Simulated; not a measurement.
# Ba2Ti2O6, r2SCAN +U: a self-consistent calculation at fixed positions

Program: an electronic-structure code (development build), plane waves with its own PAW datasets. The cell matches entry 9014492 of the Crystallography Open Database, at 1.016 times its volume per atom.

## Input

Lengths are in Å, energies in eV and positions fractional. Keys for the starting density, mixing and convergence are left out.

```yaml
crystal:
  lattice:
    - [-8.0066853, 0.0, 0.0]
    - [0.0, -2.85188409, 2.86198592]
    - [0.0, 2.85188409, 2.86198592]
  atoms:
    - { symbol: Ba, position: [0.0, 0.0, 0.0] }
    - { symbol: Ba, position: [0.5, 0.0, 0.0] }
    - { symbol: Ti, position: [0.25, 0.517, 0.517] }
    - { symbol: Ti, position: [0.75, 0.517, 0.517] }
    - { symbol: O, position: [0.0, 0.489, 0.489] }
    - { symbol: O, position: [0.5, 0.489, 0.489] }
    - { symbol: O, position: [0.25, 0.99233, 0.50453] }
    - { symbol: O, position: [0.75, 0.99233, 0.50453] }
    - { symbol: O, position: [0.25, 0.50453, 0.99233] }
    - { symbol: O, position: [0.75, 0.50453, 0.99233] }
kpoints:
  mp_grid: { grid: [3, 5, 5], shift: [0.0, 0.0, 0.0] }
magnetization:
  spin_polarized: true
scf:
  occupations: { method: gaussian, width: 0.2069 }
hamiltonian:
  pseudopotentials: { kind: paw }
  xc: r2scan
  hubbard:
    projectors: atomic
    sites: [{ species: Ti, l: d, u: 5.26, j: 0.46 }]
basis:
  ecutwfc: 500
```

## Result

- Free energy: -20356.9017 eV per cell, -2035.6902 eV per atom (its zero depends on the PAW datasets)
- Energy extrapolated to zero smearing: -20356.9017 eV per cell
- Valence electrons: 80
- k-points at the start of the run: 18
- Spin: collinear, with every site's spin moment under 0.01 μB

Electrons near each atom are the smooth valence density's integral over a sphere (radii in Å: Ba 1.40, Ti 1.40, O 0.95). The spheres may overlap, only waves up to 11 Å⁻¹ are summed, and the values aren't ionic charges.

| Atom | Electrons |
|---|---|
| Ba 1 | 7.43 |
| Ba 2 | 7.43 |
| Ti 3 | 11.54 |
| Ti 4 | 11.54 |
| O 5 | 5.75 |
| O 6 | 5.75 |
| O 7 | 5.75 |
| O 8 | 5.75 |
| O 9 | 5.75 |
| O 10 | 5.75 |

Long-wave Fourier components of the smooth valence density, as its integral over the cell times exp(-iG·r), in electrons:

| h k l | d, Å | Re | Im |
|---|---|---|---|
| 0 1 0 | 4.040 | -16.8 | 1.94 |
| 0 0 1 | 4.040 | -16.8 | 1.94 |
| 2 0 0 | 4.003 | -16.9 | 0.00 |
| 0 1 1 | 2.862 | 10.6 | -2.10 |
| 0 1 -1 | 2.852 | 11.0 | 0.00 |
| 2 0 1 | 2.844 | 10.8 | -2.77 |
| 2 0 -1 | 2.844 | 10.8 | 2.77 |
| 2 1 0 | 2.844 | 10.8 | -2.77 |
| 2 -1 0 | 2.844 | 10.8 | 2.77 |
| 2 1 1 | 2.328 | 14.7 | 3.78 |
| 2 -1 -1 | 2.328 | 14.7 | -3.78 |
| 2 1 -1 | 2.323 | 14.4 | 0.00 |
| 2 -1 1 | 2.323 | 14.4 | 0.00 |
| 0 2 0 | 2.020 | 29.9 | -0.90 |

This state isn't known to be the ground state.
